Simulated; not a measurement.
# Ir2Se2, PBEsol: a self-consistent calculation at fixed positions

Program: an electronic-structure code (development build), plane waves with its own PAW datasets. The cell is a known structure type with other elements put in, then strained and with its atoms displaced. It was generated, and needn't be a real material.

## Input

Lengths are in Å, energies in eV and positions fractional. Keys for the starting density, mixing and convergence are left out.

```yaml
crystal:
  lattice:
    - [2.077728, 3.421187, 0.043676]
    - [-2.015063, 3.385007, 0.019284]
    - [0.039773, 0.059273, 6.482477]
  atoms:
    - { symbol: Ir, position: [0.419737, 0.277804, 0.966845] }
    - { symbol: Ir, position: [0.662575, 0.619426, 0.532395] }
    - { symbol: Se, position: [0.306903, 0.339633, 0.382375] }
    - { symbol: Se, position: [0.723278, 0.617916, 0.881874] }
kpoints:
  mp_grid: { grid: [5, 5, 3], shift: [0.0, 0.0, 0.5] }
magnetization:
  spin_polarized: false
scf:
  occupations: { method: fermi_dirac }
  lower_state_search: "off"
hamiltonian:
  pseudopotentials: { kind: paw }
  xc: pbesol
basis:
  ecutwfc: 420
```

## Result

- Free energy: -34444.2777 eV per cell, -8611.0694 eV per atom (its zero depends on the PAW datasets)
- Energy extrapolated to zero smearing: -34444.2201 eV per cell
- Valence electrons: 66
- k-points at the start of the run: 38
- Spin: not polarised

Electrons near each atom are the smooth valence density's integral over a sphere (radii in Å: Ir 1.40, Se 1.40). The spheres may overlap, only waves up to 11 Å⁻¹ are summed, and the values aren't ionic charges.

| Atom | Electrons |
|---|---|
| Ir 1 | 16.04 |
| Ir 2 | 16.01 |
| Se 3 | 15.08 |
| Se 4 | 15.68 |

Long-wave Fourier components of the smooth valence density, as its integral over the cell times exp(-iG·r), in electrons:

| h k l | d, Å | Re | Im |
|---|---|---|---|
| 0 0 1 | 6.481 | -0.06 | 6.16 |
| 1 0 0 | 3.535 | -22.1 | 4.83 |
| 0 1 0 | 3.479 | -25.1 | -5.47 |
| 1 1 0 | 3.402 | -19.1 | -0.84 |
| 0 0 2 | 3.241 | 21.5 | 22.6 |
| 1 0 1 | 3.129 | -17.2 | 0.60 |
| 1 0 -1 | 3.078 | 12.9 | 3.84 |
| 0 1 -1 | 3.067 | 14.4 | -0.85 |
| 0 1 1 | 3.065 | -6.64 | -7.66 |
| 1 1 1 | 3.035 | 11.3 | 5.20 |
| 1 1 -1 | 2.990 | -12.6 | 6.33 |
| 1 0 2 | 2.413 | -6.63 | -3.22 |
| 0 1 -2 | 2.372 | -13.9 | 7.60 |
| 0 1 2 | 2.370 | -0.73 | -12.1 |

This state isn't known to be the ground state.
